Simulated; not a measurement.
# SrH6Cr, a composed functional: a self-consistent calculation at fixed positions

Program: an electronic-structure code (development build), plane waves with its own PAW datasets. The cell is a known structure type with other elements put in, at an estimated volume. It was generated, and needn't be a real material.

## Input

Lengths are in Å, energies in eV and positions fractional. Keys for the starting density, mixing and convergence are left out.

```yaml
crystal:
  lattice:
    - [3.263814, 1.884362, 2.100585]
    - [-3.263814, 1.884362, 2.100585]
    - [0.0, -3.768725, 2.100585]
  atoms:
    - { symbol: Sr, position: [0.5, 0.5, 0.5] }
    - { symbol: H, position: [0.263, 0.888, 0.263] }
    - { symbol: H, position: [0.263, 0.263, 0.888] }
    - { symbol: H, position: [0.888, 0.263, 0.263] }
    - { symbol: H, position: [0.737, 0.112, 0.737] }
    - { symbol: H, position: [0.112, 0.737, 0.737] }
    - { symbol: H, position: [0.737, 0.737, 0.112] }
    - { symbol: Cr, position: [0.0, 0.0, 0.0] }
kpoints:
  mp_grid: { grid: [3, 3, 3], shift: [0, 0, 0] }
magnetization:
  spin_polarized: false
scf:
  occupations: { method: methfessel_paxton, width: 0.0325 }
hamiltonian:
  pseudopotentials: { kind: paw }
  xc:
    exchange: pbe
    correlation: pbe
    exx: { coeff: 0.379, omega: 0.117 }
basis:
  ecutwfc: 420
```

## Result

The hybrid ran on the mesh above. Its free energy and density were then corrected to a 4×4×4 mesh, by adding the change that a PBE run showed between the two meshes.

- Free energy: -7017.7000 eV per cell, -877.2125 eV per atom (its zero depends on the PAW datasets)
- Valence electrons: 30
- k-points at the start of the run: 6
- Spin: not polarised

Electrons near each atom are the smooth valence density's integral over a sphere (radii in Å: Sr 1.40, H 0.66, Cr 1.40). The spheres may overlap, only waves up to 11 Å⁻¹ are summed, and the values aren't ionic charges.

| Atom | Electrons |
|---|---|
| Sr 1 | 8.03 |
| H 2 | 0.70 |
| H 3 | 0.70 |
| H 4 | 0.70 |
| H 5 | 0.70 |
| H 6 | 0.70 |
| H 7 | 0.70 |
| Cr 8 | 13.73 |

Long-wave Fourier components of the smooth valence density, as its integral over the cell times exp(-iG·r), in electrons:

| h k l | d, Å | Re | Im |
|---|---|---|---|
| 0 0 1 | 4.208 | 5.75 | 0.00 |
| 0 1 0 | 4.208 | 5.75 | 0.00 |
| 1 0 0 | 4.208 | 5.75 | 0.00 |
| 0 1 -1 | 3.264 | 14.2 | 0.00 |
| 1 0 -1 | 3.264 | 14.2 | 0.00 |
| 1 -1 0 | 3.264 | 14.2 | 0.00 |
| 0 1 1 | 2.752 | 12.9 | 0.00 |
| 1 1 0 | 2.752 | 12.9 | 0.00 |
| 1 0 1 | 2.752 | 12.9 | 0.00 |
| 1 1 -1 | 2.579 | 5.57 | 0.00 |
| 1 -1 1 | 2.579 | 5.57 | 0.00 |
| 1 -1 -1 | 2.579 | 5.57 | 0.00 |
| 0 0 2 | 2.104 | 7.46 | 0.00 |
| 0 2 0 | 2.104 | 7.46 | 0.00 |

A later search on this cell and these settings reached a state 32 meV per atom lower, so the state above isn't the ground state.
